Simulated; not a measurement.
# Cr2Na4F8, r2SCAN: a self-consistent calculation at fixed positions

Program: an electronic-structure code (development build), plane waves with its own PAW datasets. The cell is disordered. It was generated, and needn't be a real material.

## Input

Lengths are in Å, energies in eV and positions fractional. Keys for the starting density, mixing and convergence are left out.

```yaml
crystal:
  lattice:
    - [6.033978, 0.087962, 1.210457]
    - [-0.281464, 5.48363, -0.296315]
    - [-0.706865, -0.557286, 5.390233]
  atoms:
    - { symbol: Cr, position: [0.946398, 0.034705, 0.486404] }
    - { symbol: Cr, position: [0.538733, 0.123572, 0.782857] }
    - { symbol: Na, position: [0.92875, 0.303281, 0.070344] }
    - { symbol: Na, position: [0.172947, 0.577319, 0.499469] }
    - { symbol: Na, position: [0.320969, 0.733486, 0.01068] }
    - { symbol: Na, position: [0.682434, 0.617486, 0.604913] }
    - { symbol: F, position: [0.865576, 0.878943, 0.953119] }
    - { symbol: F, position: [0.224105, 0.219657, 0.671756] }
    - { symbol: F, position: [0.623698, 0.501755, 0.001317] }
    - { symbol: F, position: [0.381193, 0.22264, 0.415544] }
    - { symbol: F, position: [0.646958, 0.206393, 0.41657] }
    - { symbol: F, position: [0.207043, 0.10647, 0.215589] }
    - { symbol: F, position: [0.52975, 0.291128, 0.17071] }
    - { symbol: F, position: [0.631146, 0.013749, 0.157444] }
kpoints:
  mp_grid: { grid: [3, 4, 4], shift: [0.0, 0.5, 0.5] }
magnetization:
  spin_polarized: false
scf:
  occupations: { method: fermi_dirac }
  lower_state_search: "off"
hamiltonian:
  pseudopotentials: { kind: paw }
  xc: r2scan
basis:
  ecutwfc: 500
```

## Result

- Free energy: -19172.9602 eV per cell, -1369.4972 eV per atom (its zero depends on the PAW datasets)
- Energy extrapolated to zero smearing: -19172.7881 eV per cell
- Valence electrons: 120
- k-points at the start of the run: 24
- Spin: not polarised

Electrons near each atom are the smooth valence density's integral over a sphere (radii in Å: Cr 1.40, Na 1.40, F 0.96). The spheres may overlap, only waves up to 11 Å⁻¹ are summed, and the values aren't ionic charges.

| Atom | Electrons |
|---|---|
| Cr 1 | 12.89 |
| Cr 2 | 12.92 |
| Na 3 | 8.37 |
| Na 4 | 8.32 |
| Na 5 | 8.32 |
| Na 6 | 8.37 |
| F 7 | 6.66 |
| F 8 | 6.76 |
| F 9 | 6.75 |
| F 10 | 6.89 |
| F 11 | 6.87 |
| F 12 | 6.78 |
| F 13 | 6.84 |
| F 14 | 6.80 |

Long-wave Fourier components of the smooth valence density, as its integral over the cell times exp(-iG·r), in electrons:

| h k l | d, Å | Re | Im |
|---|---|---|---|
| 1 0 0 | 6.137 | -13.3 | 7.33 |
| 0 1 0 | 5.434 | 16.6 | -26.8 |
| 0 0 1 | 5.395 | -1.91 | -4.63 |
| 1 0 1 | 4.177 | -11.7 | 4.58 |
| 1 -1 0 | 4.146 | 4.60 | -6.32 |
| 0 1 -1 | 4.142 | 7.34 | 10.8 |
| 1 1 0 | 3.995 | 4.34 | 13.7 |
| 1 0 -1 | 3.937 | -6.95 | 9.39 |
| 0 1 1 | 3.577 | -11.1 | 4.62 |
| 1 -1 1 | 3.558 | -11.3 | 4.69 |
| 1 1 -1 | 3.321 | 4.20 | -1.40 |
| 1 1 1 | 3.111 | 3.99 | -19.4 |
| 1 -1 -1 | 3.071 | -12.1 | -2.41 |
| 2 0 0 | 3.069 | 0.49 | -10.5 |

This state isn't known to be the ground state.
